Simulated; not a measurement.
# CsSe5Au4, PBE: a self-consistent calculation at fixed positions

Program: an electronic-structure code (development build), plane waves with its own PAW datasets. The system is an isolated atom, molecule or cluster in a periodic box.

## Input

Lengths are in Å, energies in eV and positions fractional. Keys for the starting density, mixing and convergence are left out.

```yaml
crystal:
  lattice:
    - [14.051964, 0.0, 0.0]
    - [0.0, 12.699341, 0.0]
    - [0.0, 0.0, 12.9332]
  atoms:
    - { symbol: Cs, position: [0.506609895, 0.51135851, 0.449012247], spin: 0.1 }
    - { symbol: Se, position: [0.390193342, 0.305259316, 0.319378496], spin: 0.1 }
    - { symbol: Se, position: [0.727475215, 0.52565283, 0.358849495], spin: 0.1 }
    - { symbol: Au, position: [0.272524785, 0.477697548, 0.354298251], spin: 0.1 }
    - { symbol: Au, position: [0.343501742, 0.30724571, 0.532751933], spin: 0.1 }
    - { symbol: Se, position: [0.513416219, 0.330768262, 0.655442841], spin: 0.1 }
    - { symbol: Au, position: [0.38994654, 0.50546517, 0.69506196], spin: 0.1 }
    - { symbol: Se, position: [0.361881926, 0.674155402, 0.30493804], spin: 0.1 }
    - { symbol: Au, position: [0.317412283, 0.673788764, 0.52347492], spin: 0.1 }
    - { symbol: Se, position: [0.482133913, 0.694740684, 0.647207278], spin: 0.1 }
kpoints:
  mp_grid: { grid: [1, 1, 1], shift: [0.0, 0.0, 0.0] }
magnetization:
  spin_polarized: true
scf:
  occupations: { method: fermi_dirac }
hamiltonian:
  pseudopotentials: { kind: paw }
  xc: pbe
basis:
  ecutwfc: 420
```

## Result

- Free energy: -85604.7216 eV per cell, -8560.4722 eV per atom (its zero depends on the PAW datasets)
- Energy extrapolated to zero smearing: -85604.4620 eV per cell
- Valence electrons: 165
- k-points at the start of the run: 1
- Spin: collinear
- Total spin moment of the cell: about 4.6 μB

Electrons near each atom are the smooth valence density's integral over a sphere (radii in Å: Cs 1.40, Se 1.40, Au 1.40). The spheres may overlap, only waves up to 11 Å⁻¹ are summed, and the values aren't ionic charges. The spin moments are the program's own, from other spheres that don't overlap.

| Atom | Electrons | Spin moment, μB |
|---|---|---|
| Cs 1 | 6.70 | 0.04 |
| Se 2 | 14.64 | 0.38 |
| Se 3 | 14.56 | 1.37 |
| Au 4 | 17.54 | 0.10 |
| Au 5 | 17.53 | 0.09 |
| Se 6 | 14.62 | 0.45 |
| Au 7 | 17.54 | 0.10 |
| Se 8 | 14.62 | 0.44 |
| Au 9 | 17.54 | 0.08 |
| Se 10 | 14.64 | 0.38 |

Long-wave Fourier components of the smooth valence density, as its integral over the cell times exp(-iG·r), in electrons:

| h k l | d, Å | Re | Im |
|---|---|---|---|
| 1 0 0 | 14.052 | -98.9 | -69.0 |
| 0 0 1 | 12.933 | -102 | -9.00 |
| 0 1 0 | 12.699 | -101 | 0.50 |
| 1 0 1 | 9.516 | 52.6 | 29.3 |
| 1 0 -1 | 9.516 | 63.8 | 59.0 |
| 1 1 0 | 9.422 | 54.3 | 38.3 |
| 1 -1 0 | 9.422 | 54.3 | 32.1 |
| 0 1 1 | 9.061 | 59.7 | 10.0 |
| 0 1 -1 | 9.061 | 59.9 | -9.58 |
| 1 1 1 | 7.615 | -31.2 | -8.13 |
| 1 1 -1 | 7.615 | -29.2 | -37.1 |
| 1 -1 1 | 7.615 | -36.1 | -11.5 |
| 1 -1 -1 | 7.615 | -28.2 | -23.8 |
| 2 0 0 | 7.026 | -9.05 | 75.9 |

This state isn't known to be the ground state.
